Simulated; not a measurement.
# Cu2TmSi2, PBE: a self-consistent calculation at fixed positions

Program: an electronic-structure code (development build), plane waves with its own PAW datasets. The cell is a known structure type with other elements put in, then strained and with its atoms displaced. It was generated, and needn't be a real material.

## Input

Lengths are in Å, energies in eV and positions fractional. Keys for the starting density, mixing and convergence are left out.

```yaml
crystal:
  lattice:
    - [-0.009202, 3.863634, 0.064264]
    - [3.88075, -0.009202, 0.017275]
    - [1.913424, 1.844072, -5.165436]
  atoms:
    - { symbol: Cu, position: [0.393481, 0.385853, 0.238808] }
    - { symbol: Cu, position: [0.604651, 0.591856, 0.771319] }
    - { symbol: Tm, position: [0.994877, 0.007961, 0.992203] }
    - { symbol: Si, position: [0.750463, 0.235822, 0.527121] }
    - { symbol: Si, position: [0.260894, 0.732538, 0.498662] }
kpoints:
  mp_grid: { grid: [5, 5, 4], shift: [0.5, 0.0, 0.5] }
magnetization:
  spin_polarized: false
scf:
  occupations: { method: fermi_dirac }
  lower_state_search: "off"
hamiltonian:
  pseudopotentials: { kind: paw }
  xc: pbe
basis:
  ecutwfc: 420
```

## Result

- Free energy: -27434.8681 eV per cell, -5486.9736 eV per atom (its zero depends on the PAW datasets)
- Energy extrapolated to zero smearing: -27434.6708 eV per cell
- Valence electrons: 69
- k-points at the start of the run: 50
- Spin: not polarised

Electrons near each atom are the smooth valence density's integral over a sphere (radii in Å: Cu 1.40, Tm 1.40, Si 1.40). The spheres may overlap, only waves up to 11 Å⁻¹ are summed, and the values aren't ionic charges.

| Atom | Electrons |
|---|---|
| Cu 1 | 18.95 |
| Cu 2 | 19.08 |
| Tm 3 | 20.87 |
| Si 4 | 3.56 |
| Si 5 | 3.55 |

Long-wave Fourier components of the smooth valence density, as its integral over the cell times exp(-iG·r), in electrons:

| h k l | d, Å | Re | Im |
|---|---|---|---|
| 0 0 1 | 5.204 | 18.1 | 1.29 |
| 1 0 0 | 3.660 | -7.54 | 0.42 |
| 0 1 0 | 3.647 | -7.71 | -2.65 |
| 0 1 1 | 3.626 | -3.67 | -0.83 |
| 1 0 1 | 3.583 | -4.66 | 2.00 |
| 1 -1 0 | 2.744 | 41.0 | -0.33 |
| 1 1 1 | 2.731 | 40.7 | 1.71 |
| 1 0 -1 | 2.624 | 29.2 | 0.30 |
| 0 0 2 | 2.602 | -10.9 | 2.90 |
| 0 1 -1 | 2.598 | 28.2 | -0.03 |
| 0 1 2 | 2.575 | 31.8 | 0.83 |
| 1 0 2 | 2.540 | 31.5 | 0.82 |
| 1 1 0 | 2.448 | 21.4 | 0.32 |
| 1 -1 -1 | 2.445 | 16.9 | 0.33 |

This state isn't known to be the ground state.
